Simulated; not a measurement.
# O, a composed functional: a self-consistent calculation at fixed positions

Program: an electronic-structure code (development build), plane waves with its own PAW datasets. The system is an isolated atom, molecule or cluster in a periodic box.

## Input

Lengths are in Å, energies in eV and positions fractional. Keys for the starting density, mixing and convergence are left out.

```yaml
crystal:
  lattice:
    - [9.974334, 0.0, 0.0]
    - [0.0, 9.78477, 0.0]
    - [0.0, 0.0, 8.402482]
  atoms:
    - { symbol: O, position: [0.815811, 0.813357, 0.801099] }
kpoints:
  mp_grid: { grid: [1, 1, 1], shift: [0.0, 0.0, 0.0] }
magnetization:
  spin_polarized: false
scf:
  occupations: { method: fermi_dirac, width: 0.052 }
  lower_state_search: "off"
hamiltonian:
  pseudopotentials: { kind: paw }
  xc: { exchange: rpw86, correlation: pbe }
basis:
  ecutwfc: 420
```

## Result

- Free energy: -566.0393 eV per cell, -566.0393 eV per atom (its zero depends on the PAW datasets)
- Energy extrapolated to zero smearing: -565.9400 eV per cell
- Valence electrons: 6
- k-points at the start of the run: 1
- Spin: not polarised

Electrons near each atom are the smooth valence density's integral over a sphere (radii in Å: O 0.95). The spheres may overlap, only waves up to 11 Å⁻¹ are summed, and the values aren't ionic charges.

| Atom | Electrons |
|---|---|
| O 1 | 5.00 |

Long-wave Fourier components of the smooth valence density, as its integral over the cell times exp(-iG·r), in electrons:

| h k l | d, Å | Re | Im |
|---|---|---|---|
| 1 0 0 | 9.974 | 2.33 | 5.30 |
| 0 1 0 | 9.785 | 2.24 | 5.33 |
| 0 0 1 | 8.402 | 1.80 | 5.41 |
| 1 1 0 | 6.985 | -3.84 | 4.05 |
| 1 -1 0 | 6.985 | 5.58 | -0.09 |
| 1 0 1 | 6.426 | -4.09 | 3.69 |
| 1 0 -1 | 6.426 | 5.49 | -0.51 |
| 0 1 1 | 6.375 | -4.14 | 3.63 |
| 0 1 -1 | 6.375 | 5.49 | -0.42 |
| 1 1 1 | 5.371 | -4.82 | -2.26 |
| 1 1 -1 | 5.371 | 2.51 | 4.69 |
| 1 -1 1 | 5.371 | 1.76 | 5.02 |
| 1 -1 -1 | 5.371 | 1.60 | -5.07 |
| 2 0 0 | 4.987 | -3.54 | 3.84 |

This state isn't known to be the ground state.
